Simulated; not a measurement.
# CuCl2Ca2O2, PBE: a self-consistent calculation at fixed positions

Program: an electronic-structure code (development build), plane waves with its own PAW datasets. The cell is strained, with displaced atoms. It was generated, and needn't be a real material.

## Input

Lengths are in Å, energies in eV and positions fractional. Keys for the starting density, mixing and convergence are left out.

```yaml
crystal:
  lattice:
    - [-0.00048, 3.879314, 1.4e-05]
    - [3.880774, -0.00048, -0.001196]
    - [1.942471, 1.93939, -7.543399]
  atoms:
    - { symbol: Cu, position: [0.48238, 0.492127, 0.008165] }
    - { symbol: Cl, position: [0.321054, 0.309579, 0.377278] }
    - { symbol: Cl, position: [0.655983, 0.670432, 0.638455] }
    - { symbol: Ca, position: [0.080123, 0.118196, 0.79236] }
    - { symbol: Ca, position: [0.876967, 0.89428, 0.214234] }
    - { symbol: O, position: [0.513002, 0.000858, 0.994685] }
    - { symbol: O, position: [0.002817, 0.517848, 0.999327] }
kpoints:
  mp_grid: { grid: [5, 5, 3], shift: [0.5, 0.5, 0.5] }
magnetization:
  spin_polarized: false
scf:
  occupations: { method: fermi_dirac }
  lower_state_search: "off"
hamiltonian:
  pseudopotentials: { kind: paw }
  xc: pbe
basis:
  ecutwfc: 420
```

## Result

- Free energy: -13561.9207 eV per cell, -1937.4172 eV per atom (its zero depends on the PAW datasets)
- Energy extrapolated to zero smearing: -13561.8953 eV per cell
- Valence electrons: 65
- k-points at the start of the run: 38
- Spin: not polarised

Electrons near each atom are the smooth valence density's integral over a sphere (radii in Å: Cu 1.40, Cl 1.28, Ca 1.40, O 0.95). The spheres may overlap, only waves up to 11 Å⁻¹ are summed, and the values aren't ionic charges.

| Atom | Electrons |
|---|---|
| Cu 1 | 19.20 |
| Cl 2 | 6.25 |
| Cl 3 | 6.26 |
| Ca 4 | 8.47 |
| Ca 5 | 8.43 |
| O 6 | 5.68 |
| O 7 | 5.68 |

Long-wave Fourier components of the smooth valence density, as its integral over the cell times exp(-iG·r), in electrons:

| h k l | d, Å | Re | Im |
|---|---|---|---|
| 0 0 1 | 7.543 | 25.3 | -0.34 |
| 0 0 2 | 3.771 | 13.6 | -0.70 |
| 0 1 1 | 3.759 | -8.42 | 0.03 |
| 0 1 0 | 3.758 | -9.51 | -0.89 |
| 1 0 0 | 3.757 | -9.66 | -0.30 |
| 1 0 1 | 3.757 | -8.29 | 0.36 |
| 0 1 2 | 3.073 | -11.9 | 1.67 |
| 1 0 -1 | 3.071 | -11.6 | -1.76 |
| 1 0 2 | 3.071 | -12.8 | -0.70 |
| 0 1 -1 | 3.071 | -12.6 | -0.26 |
| 1 -1 0 | 2.744 | 21.7 | 2.63 |
| 1 1 1 | 2.743 | 21.8 | 3.59 |
| 1 -1 -1 | 2.579 | 4.91 | 1.98 |
| 1 1 2 | 2.578 | 3.71 | 1.35 |

This state isn't known to be the ground state.
